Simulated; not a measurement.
# Ag3Tl3S6, r2SCAN: a self-consistent calculation at fixed positions

Program: an electronic-structure code (development build), plane waves with its own PAW datasets. The cell is a known structure type with other elements put in, at an estimated volume. It was generated, and needn't be a real material.

## Input

Lengths are in Å, energies in eV and positions fractional. Keys for the starting density, mixing and convergence are left out.

```yaml
crystal:
  lattice:
    - [2.033972, 3.52294, 0.0]
    - [-2.033972, 3.52294, 0.0]
    - [0.0, 0.0, 19.050373]
  atoms:
    - { symbol: Ag, position: [0.0, 0.0, 0.0] }
    - { symbol: Ag, position: [0.33333, 0.33334, 0.672] }
    - { symbol: Ag, position: [0.66667, 0.66666, 0.328] }
    - { symbol: Tl, position: [0.0, 0.0, 0.5] }
    - { symbol: Tl, position: [0.33333, 0.33334, 0.163] }
    - { symbol: Tl, position: [0.66667, 0.66666, 0.837] }
    - { symbol: S, position: [0.0, 0.0, 0.253] }
    - { symbol: S, position: [0.0, 0.0, 0.747] }
    - { symbol: S, position: [0.33333, 0.33334, 0.926] }
    - { symbol: S, position: [0.66667, 0.66666, 0.074] }
    - { symbol: S, position: [0.33333, 0.33334, 0.406] }
    - { symbol: S, position: [0.66667, 0.66666, 0.594] }
kpoints:
  mp_grid: { grid: [5, 5, 1], shift: [0.0, 0.0, 0.5] }
magnetization:
  spin_polarized: false
scf:
  occupations: { method: gaussian, width: 0.2074 }
  lower_state_search: "off"
hamiltonian:
  pseudopotentials: { kind: paw }
  xc: r2scan
total_charge: -1
basis:
  ecutwfc: 500
```

## Result

- Free energy: -62615.8158 eV per cell, -5217.9847 eV per atom (its zero depends on the PAW datasets)
- Energy extrapolated to zero smearing: -62615.7565 eV per cell
- Valence electrons: 133
- k-points at the start of the run: 5
- Spin: not polarised

Electrons near each atom are the smooth valence density's integral over a sphere (radii in Å: Ag 1.40, Tl 1.40, S 1.32). The spheres may overlap, only waves up to 11 Å⁻¹ are summed, and the values aren't ionic charges.

| Atom | Electrons |
|---|---|
| Ag 1 | 17.95 |
| Ag 2 | 17.92 |
| Ag 3 | 17.92 |
| Tl 4 | 11.14 |
| Tl 5 | 11.17 |
| Tl 6 | 11.17 |
| S 7 | 5.23 |
| S 8 | 5.23 |
| S 9 | 5.24 |
| S 10 | 5.24 |
| S 11 | 5.20 |
| S 12 | 5.20 |

Long-wave Fourier components of the smooth valence density, as its integral over the cell times exp(-iG·r), in electrons:

| h k l | d, Å | Re | Im |
|---|---|---|---|
| 0 0 1 | 19.050 | 2.12 | 0.00 |
| 0 0 2 | 9.525 | -1.33 | 0.00 |
| 0 0 3 | 6.350 | 22.7 | 0.00 |
| 0 0 4 | 4.763 | 2.30 | 0.00 |
| 0 0 5 | 3.810 | -4.24 | 0.00 |
| 0 1 1 | 3.464 | 16.9 | 0.00 |
| 0 1 -1 | 3.464 | -0.84 | 0.00 |
| 1 0 1 | 3.464 | 16.9 | 0.00 |
| 1 0 -1 | 3.464 | -0.84 | 0.00 |
| 1 1 1 | 3.464 | -0.84 | 0.00 |
| 1 1 -1 | 3.464 | 16.9 | 0.00 |
| 0 1 2 | 3.304 | 1.04 | 0.00 |
| 0 1 -2 | 3.304 | 44.8 | 0.00 |
| 1 0 2 | 3.304 | 1.04 | 0.00 |

This state isn't known to be the ground state.
